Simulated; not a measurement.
# Se4SnCdCu2, PBE0: a self-consistent calculation at fixed positions

Program: an electronic-structure code (development build), plane waves with its own PAW datasets. The cell matches entry 1531985 of the Crystallography Open Database, at 1.016 times its volume per atom.

## Input

Lengths are in Å, energies in eV and positions fractional. Keys for the starting density, mixing and convergence are left out.

```yaml
crystal:
  lattice:
    - [0.0, 5.865163, 0.0]
    - [5.865163, 0.0, 0.0]
    - [2.932581, 2.932581, -5.732702]
  atoms:
    - { symbol: Se, position: [0.39975, 0.39975, 0.7247] }
    - { symbol: Se, position: [0.60025, 0.12445, 0.2753] }
    - { symbol: Se, position: [0.87555, 0.87555, 0.7247] }
    - { symbol: Se, position: [0.12445, 0.60025, 0.2753] }
    - { symbol: Sn, position: [0.5, 0.5, 0.0] }
    - { symbol: Cd, position: [0.0, 0.0, 0.0] }
    - { symbol: Cu, position: [0.75, 0.25, 0.5] }
    - { symbol: Cu, position: [0.25, 0.75, 0.5] }
kpoints:
  mp_grid: { grid: [2, 2, 2], shift: [0, 0, 0] }
magnetization:
  spin_polarized: false
scf:
  occupations: { method: fermi_dirac, width: 0.0114 }
hamiltonian:
  pseudopotentials: { kind: paw }
  xc: pbe0
basis:
  ecutwfc: 420
```

## Result

The hybrid ran on the mesh above. Its free energy and density were then corrected to a 4×4×3 mesh, by adding the change that a PBE run showed between the two meshes.

- Free energy: -49419.3410 eV per cell, -6177.4176 eV per atom (its zero depends on the PAW datasets)
- Valence electrons: 136
- k-points at the start of the run: 4
- Spin: not polarised

Electrons near each atom are the smooth valence density's integral over a sphere (radii in Å: Se 1.40, Sn 1.40, Cd 1.40, Cu 1.40). The spheres may overlap, only waves up to 11 Å⁻¹ are summed, and the values aren't ionic charges.

| Atom | Electrons |
|---|---|
| Se 1 | 15.14 |
| Se 2 | 15.14 |
| Se 3 | 15.14 |
| Se 4 | 15.14 |
| Sn 5 | 12.31 |
| Cd 6 | 18.66 |
| Cu 7 | 18.59 |
| Cu 8 | 18.59 |

Long-wave Fourier components of the smooth valence density, as its integral over the cell times exp(-iG·r), in electrons:

| h k l | d, Å | Re | Im |
|---|---|---|---|
| 0 0 1 | 5.733 | -14.8 | 0.00 |
| 0 1 0 | 5.222 | 3.23 | 0.00 |
| 0 1 1 | 5.222 | 3.23 | 0.00 |
| 1 0 0 | 5.222 | 3.23 | 0.00 |
| 1 0 1 | 5.222 | 3.23 | 0.00 |
| 1 1 1 | 4.147 | -6.64 | 0.00 |
| 1 -1 0 | 4.147 | -6.65 | 0.00 |
| 1 1 0 | 3.360 | 53.8 | 45.9 |
| 1 1 2 | 3.360 | 53.8 | -45.9 |
| 1 -1 -1 | 3.360 | 53.8 | -45.9 |
| 1 -1 1 | 3.360 | 53.8 | 45.9 |
| 1 0 -1 | 3.202 | 8.52 | 0.00 |
| 0 1 2 | 3.202 | 8.52 | 0.00 |
| 0 1 -1 | 3.202 | 8.52 | 0.00 |

This state isn't known to be the ground state.
